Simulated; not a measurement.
# Zr2O2Ga2, PBE: a self-consistent calculation at fixed positions

Program: an electronic-structure code (development build), plane waves with its own PAW datasets. The cell is a known structure type with other elements put in, at an estimated volume. It was generated, and needn't be a real material.

## Input

Lengths are in Å, energies in eV and positions fractional. Keys for the starting density, mixing and convergence are left out.

```yaml
crystal:
  lattice:
    - [3.646962, 0.0, 0.0]
    - [0.0, 3.646962, 0.0]
    - [0.0, 0.0, 8.216025]
  atoms:
    - { symbol: Zr, position: [0.0, 0.5, 0.27] }
    - { symbol: Zr, position: [0.5, 0.0, 0.73] }
    - { symbol: O, position: [0.0, 0.5, 0.625] }
    - { symbol: O, position: [0.5, 0.0, 0.375] }
    - { symbol: Ga, position: [0.0, 0.0, 0.0] }
    - { symbol: Ga, position: [0.5, 0.5, 0.0] }
kpoints:
  mp_grid: { grid: [5, 5, 3], shift: [0.5, 0.5, 0.5] }
magnetization:
  spin_polarized: false
scf:
  occupations: { method: fermi_dirac }
  lower_state_search: "off"
hamiltonian:
  pseudopotentials: { kind: paw }
  xc: pbe
basis:
  ecutwfc: 420
```

## Result

- Free energy: -17069.3692 eV per cell, -2844.8949 eV per atom (its zero depends on the PAW datasets)
- Energy extrapolated to zero smearing: -17069.3289 eV per cell
- Valence electrons: 62
- k-points at the start of the run: 12
- Spin: not polarised

Electrons near each atom are the smooth valence density's integral over a sphere (radii in Å: Zr 1.40, O 0.95, Ga 1.40). The spheres may overlap, only waves up to 11 Å⁻¹ are summed, and the values aren't ionic charges.

| Atom | Electrons |
|---|---|
| Zr 1 | 9.64 |
| Zr 2 | 9.64 |
| O 3 | 5.41 |
| O 4 | 5.41 |
| Ga 5 | 12.33 |
| Ga 6 | 12.33 |

Long-wave Fourier components of the smooth valence density, as its integral over the cell times exp(-iG·r), in electrons:

| h k l | d, Å | Re | Im |
|---|---|---|---|
| 0 0 1 | 8.216 | 13.7 | 0.00 |
| 0 0 2 | 4.108 | 5.89 | 0.00 |
| 0 1 1 | 3.333 | 0.00 | 6.14 |
| 0 1 -1 | 3.333 | 0.00 | -6.14 |
| 1 0 1 | 3.333 | 0.00 | -6.14 |
| 1 0 -1 | 3.333 | 0.00 | 6.14 |
| 0 0 3 | 2.739 | 26.4 | 0.00 |
| 0 1 2 | 2.727 | 0.00 | 5.89 |
| 0 1 -2 | 2.727 | 0.00 | -5.89 |
| 1 0 2 | 2.727 | 0.00 | -5.89 |
| 1 0 -2 | 2.727 | 0.00 | 5.89 |
| 1 1 0 | 2.579 | -0.96 | 0.00 |
| 1 -1 0 | 2.579 | -0.96 | 0.00 |
| 1 1 1 | 2.460 | 22.6 | 0.00 |

This state isn't known to be the ground state.
